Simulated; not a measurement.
# Pt5La, a composed functional: a self-consistent calculation at fixed positions

Program: an electronic-structure code (development build), plane waves with its own PAW datasets. The cell is a slab in vacuum. It was generated, and needn't be a real material.

## Input

Lengths are in Å, energies in eV and positions fractional. Keys for the starting density, mixing and convergence are left out.

```yaml
crystal:
  lattice:
    - [5.140127, 0.0, 0.0]
    - [-0.143286, -4.336694, 0.0]
    - [0.0, 0.0, 19.99885373]
  atoms:
    - { symbol: Pt, position: [0.620595, 0.00855, 0.42502436] }
    - { symbol: Pt, position: [0.145366, 0.032383, 0.49155828] }
    - { symbol: Pt, position: [0.86507, 0.489804, 0.45301302] }
    - { symbol: Pt, position: [0.057246, 0.47262, 0.57497564] }
    - { symbol: Pt, position: [0.317602, 0.51217, 0.45219723] }
    - { symbol: La, position: [0.618852, 0.993345, 0.56456628] }
kpoints:
  mp_grid: { grid: [4, 4, 1], shift: [0.0, 0.5, 0.0] }
magnetization:
  spin_polarized: false
scf:
  occupations: { method: fermi_dirac }
  lower_state_search: "off"
hamiltonian:
  pseudopotentials: { kind: paw }
  xc: { exchange: { rpw86: 0.81, rpbe: 0.19 }, correlation: pbesol }
efield:
  axis: 3
  dipole_correction: true
  amplitude: -0.033
basis:
  ecutwfc: 420
```

## Result

- Free energy: -69330.1792 eV per cell, -11555.0299 eV per atom (its zero depends on the PAW datasets)
- Energy extrapolated to zero smearing: -69330.0866 eV per cell
- Valence electrons: 101
- k-points at the start of the run: 8
- Spin: not polarised

Electrons near each atom are the smooth valence density's integral over a sphere (radii in Å: Pt 1.40, La 1.40). The spheres may overlap, only waves up to 11 Å⁻¹ are summed, and the values aren't ionic charges.

| Atom | Electrons |
|---|---|
| Pt 1 | 17.06 |
| Pt 2 | 17.34 |
| Pt 3 | 17.33 |
| Pt 4 | 16.97 |
| Pt 5 | 17.38 |
| La 6 | 8.26 |

Long-wave Fourier components of the smooth valence density, as its integral over the cell times exp(-iG·r), in electrons:

| h k l | d, Å | Re | Im |
|---|---|---|---|
| 0 0 1 | 19.999 | -93.2 | -7.20 |
| 0 0 2 | 9.999 | 72.2 | 13.9 |
| 0 0 3 | 6.666 | -44.2 | -19.5 |
| 1 0 0 | 5.137 | 10.8 | -4.30 |
| 0 0 4 | 5.000 | 16.1 | 23.1 |
| 1 0 1 | 4.976 | -6.86 | 12.8 |
| 1 0 -1 | 4.976 | -14.3 | -2.66 |
| 1 0 2 | 4.569 | 3.79 | -20.0 |
| 1 0 -2 | 4.569 | 16.1 | 5.94 |
| 0 1 0 | 4.337 | -7.67 | -5.57 |
| 0 1 1 | 4.238 | 7.50 | 2.49 |
| 0 1 -1 | 4.238 | 6.32 | 7.87 |
| 1 0 3 | 4.069 | -2.48 | 23.8 |
| 1 0 -3 | 4.069 | -15.6 | -4.78 |

This state isn't known to be the ground state.
